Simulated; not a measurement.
# Cr2S2, PBE +U: a self-consistent calculation at fixed positions

Program: an electronic-structure code (development build), plane waves with its own PAW datasets. The cell is a known structure type with other elements put in, at an estimated volume. It was generated, and needn't be a real material.

## Input

Lengths are in Å, energies in eV and positions fractional. Keys for the starting density, mixing and convergence are left out.

```yaml
crystal:
  lattice:
    - [5.16132069, 2.58066034, 2.58066034]
    - [2.58066034, 5.16132069, 2.58066034]
    - [2.58066034, 2.58066034, 5.16132069]
  atoms:
    - { symbol: Cr, position: [0.0, 0.0, 0.0], spin: 4.0 }
    - { symbol: Cr, position: [0.5, 0.5, 0.5], spin: 4.0 }
    - { symbol: S, position: [0.25, 0.25, 0.25] }
    - { symbol: S, position: [0.75, 0.75, 0.75] }
kpoints:
  mp_grid: { grid: [6, 6, 6], shift: [0.0, 0.0, 0.0] }
magnetization:
  spin_polarized: true
scf:
  occupations: { method: fermi_dirac, width: 0.0122 }
hamiltonian:
  pseudopotentials: { kind: paw }
  xc: pbe
  hubbard:
    projectors: all-electron-ortho-atomic
    sites: [{ species: Cr, l: d, u_eff: 2.03 }]
basis:
  ecutwfc: 420
```

## Result

- Free energy: -8559.5908 eV per cell, -2139.8977 eV per atom (its zero depends on the PAW datasets)
- Energy extrapolated to zero smearing: -8559.5903 eV per cell
- Valence electrons: 40
- k-points at the start of the run: 32
- Spin: collinear
- Total spin moment of the cell: about 8.0 μB

Electrons near each atom are the smooth valence density's integral over a sphere (radii in Å: Cr 1.40, S 1.32). The spheres may overlap, only waves up to 11 Å⁻¹ are summed, and the values aren't ionic charges. The spin moments are the program's own, from other spheres that don't overlap.

| Atom | Electrons | Spin moment, μB |
|---|---|---|
| Cr 1 | 13.02 | 3.64 |
| Cr 2 | 13.02 | 3.64 |
| S 3 | 5.44 | -0.12 |
| S 4 | 5.44 | -0.12 |

Long-wave Fourier components of the smooth valence density, as the integral over the cell of the density times exp(-iG·r), in electrons:

| h k l | d, Å | Re | Im |
|---|---|---|---|
| 0 1 1 | 2.980 | 13.5 | 0.00 |
| 1 0 1 | 2.980 | 13.5 | 0.00 |
| 1 1 0 | 2.980 | 13.5 | 0.00 |
| 2 2 2 | 2.980 | 13.5 | 0.00 |
| 1 1 2 | 2.581 | 20.8 | 0.00 |
| 1 2 1 | 2.581 | 20.8 | 0.00 |
| 2 1 1 | 2.581 | 20.8 | 0.00 |
| 0 1 -1 | 1.825 | 13.0 | 0.00 |
| 1 0 -1 | 1.825 | 13.0 | 0.00 |
| 1 -1 0 | 1.825 | 13.0 | 0.00 |
| 3 2 3 | 1.825 | 13.0 | 0.00 |
| 3 3 2 | 1.825 | 13.0 | 0.00 |
| 2 3 3 | 1.825 | 13.0 | 0.00 |
| 0 0 2 | 1.556 | 9.65 | 0.00 |

This state isn't known to be the ground state.
